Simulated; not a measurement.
# Sb2Cs2I2, a composed functional: a self-consistent calculation at fixed positions

Program: an electronic-structure code (development build), plane waves with its own PAW datasets. The cell is a known structure type with other elements put in, at an estimated volume. It was generated, and needn't be a real material.

## Input

Lengths are in Å, energies in eV and positions fractional. Keys for the starting density, mixing and convergence are left out.

```yaml
crystal:
  lattice:
    - [7.940114, 0.0, 0.0]
    - [0.429123, 6.256747, 4.123657]
    - [-1.235763, -1.065381, 4.123657]
  atoms:
    - { symbol: Sb, position: [0.75337, 0.51507, 0.61913] }
    - { symbol: Sb, position: [0.24663, 0.48493, 0.38087] }
    - { symbol: Cs, position: [0.09445, 0.25352, 0.92048] }
    - { symbol: Cs, position: [0.90555, 0.74648, 0.07952] }
    - { symbol: I, position: [0.63647, 0.20036, 0.21804] }
    - { symbol: I, position: [0.36353, 0.79964, 0.78196] }
kpoints:
  mp_grid: { grid: [3, 3, 5], shift: [0.5, 0.5, 0.5] }
magnetization:
  spin_polarized: false
scf:
  occupations: { method: fermi_dirac, width: 0.1127 }
  lower_state_search: "off"
hamiltonian:
  pseudopotentials: { kind: paw }
  xc:
    exchange: { pbe: { weight: 1.0, kappa: 1.034, mu: 0.2209 } }
    correlation: lyp
basis:
  ecutwfc: 420
```

## Result

- Free energy: -39339.4549 eV per cell, -6556.5758 eV per atom (its zero depends on the PAW datasets)
- Energy extrapolated to zero smearing: -39339.2282 eV per cell
- Valence electrons: 82
- k-points at the start of the run: 23
- Spin: not polarised

Electrons near each atom are the smooth valence density's integral over a sphere (radii in Å: Sb 1.40, Cs 1.40, I 1.40). The spheres may overlap, only waves up to 11 Å⁻¹ are summed, and the values aren't ionic charges.

| Atom | Electrons |
|---|---|
| Sb 1 | 13.09 |
| Sb 2 | 13.09 |
| Cs 3 | 6.79 |
| Cs 4 | 6.79 |
| I 5 | 15.03 |
| I 6 | 15.03 |

Long-wave Fourier components of the smooth valence density, as its integral over the cell times exp(-iG·r), in electrons:

| h k l | d, Å | Re | Im |
|---|---|---|---|
| 1 0 0 | 7.537 | -7.67 | 0.00 |
| 0 1 0 | 7.089 | -17.6 | 0.00 |
| 1 1 0 | 5.606 | 4.71 | 0.00 |
| 1 -1 0 | 4.812 | -17.4 | 0.00 |
| 1 0 -1 | 4.124 | -2.95 | 0.00 |
| 0 1 1 | 4.124 | -2.94 | 0.00 |
| 0 0 1 | 4.029 | -2.76 | 0.00 |
| 1 -1 -1 | 4.026 | -2.76 | 0.00 |
| 2 0 0 | 3.769 | -21.1 | 0.00 |
| 2 1 0 | 3.559 | -10.3 | 0.00 |
| 0 2 0 | 3.545 | -6.77 | 0.00 |
| 1 2 0 | 3.413 | 20.0 | 0.00 |
| 1 1 1 | 3.313 | 34.4 | 0.00 |
| 2 0 -1 | 3.311 | 34.4 | 0.00 |

This state isn't known to be the ground state.
